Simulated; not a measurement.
# Sb2P2O10, PBE: a self-consistent calculation at fixed positions

Program: an electronic-structure code (development build), plane waves with its own PAW datasets. The cell matches entry 1530584 of the Crystallography Open Database, at 0.980 times its volume per atom.

## Input

Lengths are in Å, energies in eV and positions fractional. Keys for the starting density, mixing and convergence are left out.

```yaml
crystal:
  lattice:
    - [3.372343, 3.989108, 0.0]
    - [3.372343, -3.989108, 0.0]
    - [3.05672, 0.0, -6.295054]
  atoms:
    - { symbol: Sb, position: [0.0, 0.0, 0.0] }
    - { symbol: Sb, position: [0.0, 0.0, 0.5] }
    - { symbol: P, position: [0.3348, 0.6652, 0.75] }
    - { symbol: P, position: [0.6652, 0.3348, 0.25] }
    - { symbol: O, position: [0.8635, 0.3133, 0.3746] }
    - { symbol: O, position: [0.6867, 0.1365, 0.1254] }
    - { symbol: O, position: [0.1365, 0.6867, 0.6254] }
    - { symbol: O, position: [0.3133, 0.8635, 0.8746] }
    - { symbol: O, position: [0.6288, 0.7408, 0.5988] }
    - { symbol: O, position: [0.2592, 0.3712, 0.9012] }
    - { symbol: O, position: [0.3712, 0.2592, 0.4012] }
    - { symbol: O, position: [0.7408, 0.6288, 0.0988] }
    - { symbol: O, position: [0.9105, 0.0895, 0.75] }
    - { symbol: O, position: [0.0895, 0.9105, 0.25] }
kpoints:
  mp_grid: { grid: [4, 4, 3], shift: [0.0, 0.0, 0.5] }
magnetization:
  spin_polarized: false
scf:
  occupations: { method: cold, width: 0.0369 }
  lower_state_search: "off"
hamiltonian:
  pseudopotentials: { kind: paw }
  xc: pbe
total_charge: 2
basis:
  ecutwfc: 420
```

## Result

- Free energy: -20163.3522 eV per cell, -1440.2394 eV per atom (its zero depends on the PAW datasets)
- Energy extrapolated to zero smearing: -20163.3528 eV per cell
- Valence electrons: 98
- k-points at the start of the run: 17
- Spin: not polarised

Electrons near each atom are the smooth valence density's integral over a sphere (radii in Å: Sb 1.40, P 1.39, O 0.95). The spheres may overlap, only waves up to 11 Å⁻¹ are summed, and the values aren't ionic charges.

| Atom | Electrons |
|---|---|
| Sb 1 | 14.02 |
| Sb 2 | 14.02 |
| P 3 | 9.98 |
| P 4 | 9.98 |
| O 5 | 5.88 |
| O 6 | 5.88 |
| O 7 | 5.88 |
| O 8 | 5.88 |
| O 9 | 5.89 |
| O 10 | 5.89 |
| O 11 | 5.89 |
| O 12 | 5.89 |
| O 13 | 5.73 |
| O 14 | 5.73 |

Long-wave Fourier components of the smooth valence density, as its integral over the cell times exp(-iG·r), in electrons:

| h k l | d, Å | Re | Im |
|---|---|---|---|
| 0 1 0 | 4.829 | 23.7 | 0.00 |
| 1 0 0 | 4.829 | 23.7 | 0.00 |
| 0 1 1 | 4.702 | -11.2 | 0.00 |
| 1 0 1 | 4.702 | 11.2 | 0.00 |
| 1 -1 0 | 3.989 | 18.9 | 0.00 |
| 1 -1 -1 | 3.369 | 14.7 | 0.00 |
| 1 -1 1 | 3.369 | -14.7 | 0.00 |
| 1 0 -1 | 3.315 | -12.8 | 0.00 |
| 0 1 -1 | 3.315 | 12.8 | 0.00 |
| 1 0 2 | 3.193 | 26.2 | 0.00 |
| 0 1 2 | 3.193 | 26.2 | 0.00 |
| 0 0 2 | 3.147 | 11.2 | 0.00 |
| 1 1 0 | 3.034 | 25.3 | 0.00 |
| 1 1 2 | 2.910 | 4.96 | 0.00 |

This state isn't known to be the ground state.
